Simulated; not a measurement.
# CdGa2Te4O, r2SCAN: a self-consistent calculation at fixed positions

Program: an electronic-structure code (development build), plane waves with its own PAW datasets. The cell is a crystal's, with a point defect. It was generated, and needn't be a real material.

## Input

Lengths are in Å, energies in eV and positions fractional. Keys for the starting density, mixing and convergence are left out.

```yaml
crystal:
  lattice:
    - [0.008741, 6.247638, -0.066504]
    - [6.205748, 0.008741, -0.027909]
    - [3.134292, 3.192641, -6.080212]
  atoms:
    - { symbol: Cd, position: [0.015516, 0.010501, 0.982316] }
    - { symbol: Ga, position: [0.763795, 0.212437, 0.503684] }
    - { symbol: Ga, position: [0.483833, 0.508759, 0.992434] }
    - { symbol: Te, position: [0.441039, 0.472871, 0.661191] }
    - { symbol: Te, position: [0.576006, 0.050563, 0.254797] }
    - { symbol: Te, position: [0.864422, 0.864211, 0.74748] }
    - { symbol: Te, position: [0.140863, 0.611918, 0.282699] }
    - { symbol: O, position: [0.88502, 0.475662, 0.704151] }
kpoints:
  mp_grid: { grid: [4, 4, 3], shift: [0.0, 0.5, 0.5] }
magnetization:
  spin_polarized: false
scf:
  occupations: { method: fermi_dirac }
  lower_state_search: "off"
hamiltonian:
  pseudopotentials: { kind: paw }
  xc: r2scan
total_charge: 1
basis:
  ecutwfc: 500
```

## Result

- Free energy: -44400.9939 eV per cell, -5550.1242 eV per atom (its zero depends on the PAW datasets)
- Energy extrapolated to zero smearing: -44400.9028 eV per cell
- Valence electrons: 115
- k-points at the start of the run: 24
- Spin: not polarised

Electrons near each atom are the smooth valence density's integral over a sphere (radii in Å: Cd 1.40, Ga 1.40, Te 1.40, O 0.95). The spheres may overlap, only waves up to 11 Å⁻¹ are summed, and the values aren't ionic charges.

| Atom | Electrons |
|---|---|
| Cd 1 | 18.63 |
| Ga 2 | 11.82 |
| Ga 3 | 11.84 |
| Te 4 | 13.91 |
| Te 5 | 13.95 |
| Te 6 | 14.07 |
| Te 7 | 13.97 |
| O 8 | 5.33 |

Long-wave Fourier components of the smooth valence density, as its integral over the cell times exp(-iG·r), in electrons:

| h k l | d, Å | Re | Im |
|---|---|---|---|
| 0 0 1 | 6.032 | 5.43 | 6.33 |
| 1 0 1 | 5.596 | -4.53 | -3.61 |
| 0 1 1 | 5.538 | 10.7 | 1.21 |
| 1 0 0 | 5.499 | 4.15 | 13.1 |
| 0 1 0 | 5.498 | 1.34 | -0.27 |
| 1 1 1 | 4.408 | 19.1 | 5.97 |
| 1 -1 0 | 4.397 | 12.2 | 8.22 |
| 1 1 2 | 3.596 | 40.3 | -31.1 |
| 1 -1 1 | 3.568 | 35.8 | 35.6 |
| 1 -1 -1 | 3.538 | 27.3 | -40.9 |
| 1 1 0 | 3.523 | 31.2 | 29.9 |
| 1 0 2 | 3.414 | 5.33 | 11.8 |
| 0 1 2 | 3.389 | 1.47 | -7.89 |
| 0 1 -1 | 3.361 | 12.3 | 15.8 |

This state isn't known to be the ground state.
